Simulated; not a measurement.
# SeYb, r2SCAN: a self-consistent calculation at fixed positions

Program: an electronic-structure code (development build), plane waves with its own PAW datasets. The cell is a known structure type with other elements put in, then strained and with its atoms displaced. It was generated, and needn't be a real material.

## Input

Lengths are in Å, energies in eV and positions fractional. Keys for the starting density, mixing and convergence are left out.

```yaml
crystal:
  lattice:
    - [-0.012562, 2.777909, 2.811626]
    - [2.794894, -0.030321, 2.829385]
    - [2.757036, 2.75781, 0.007537]
  atoms:
    - { symbol: Se, position: [0.501033, 0.49045, 0.527373] }
    - { symbol: Yb, position: [0.910002, 0.10662, 0.042298] }
kpoints:
  mp_grid: { grid: [6, 6, 6], shift: [0.0, 0.0, 0.0] }
magnetization:
  spin_polarized: false
scf:
  occupations: { method: gaussian, width: 0.1465 }
  lower_state_search: "off"
hamiltonian:
  pseudopotentials: { kind: paw }
  xc: r2scan
basis:
  ecutwfc: 500
```

## Result

- Free energy: -19287.5983 eV per cell, -9643.7992 eV per atom (its zero depends on the PAW datasets)
- Energy extrapolated to zero smearing: -19287.5959 eV per cell
- Valence electrons: 40
- k-points at the start of the run: 112
- Spin: not polarised

Electrons near each atom are the smooth valence density's integral over a sphere (radii in Å: Se 1.40, Yb 1.40). The spheres may overlap, only waves up to 11 Å⁻¹ are summed, and the values aren't ionic charges.

| Atom | Electrons |
|---|---|
| Se 1 | 15.41 |
| Yb 2 | 22.32 |

Long-wave Fourier components of the smooth valence density, as its integral over the cell times exp(-iG·r), in electrons:

| h k l | d, Å | Re | Im |
|---|---|---|---|
| 0 1 0 | 3.259 | 2.01 | -11.5 |
| 1 0 0 | 3.232 | 3.02 | 9.33 |
| 1 1 1 | 3.212 | 4.61 | -4.87 |
| 0 0 1 | 3.201 | 5.25 | -2.55 |
| 1 1 0 | 2.817 | 26.3 | -1.09 |
| 1 0 1 | 2.783 | 25.3 | 2.79 |
| 0 1 1 | 2.782 | 19.7 | -13.8 |
| 1 2 1 | 1.988 | 13.7 | -10.7 |
| 1 -1 0 | 1.985 | 11.6 | 10.7 |
| 0 1 -1 | 1.983 | 18.4 | -2.88 |
| 2 1 1 | 1.976 | 19.2 | 1.32 |
| 1 0 -1 | 1.970 | 15.4 | 9.92 |
| 1 1 2 | 1.950 | 16.5 | -9.04 |
| 1 2 0 | 1.703 | 0.57 | -7.63 |

This state isn't known to be the ground state.
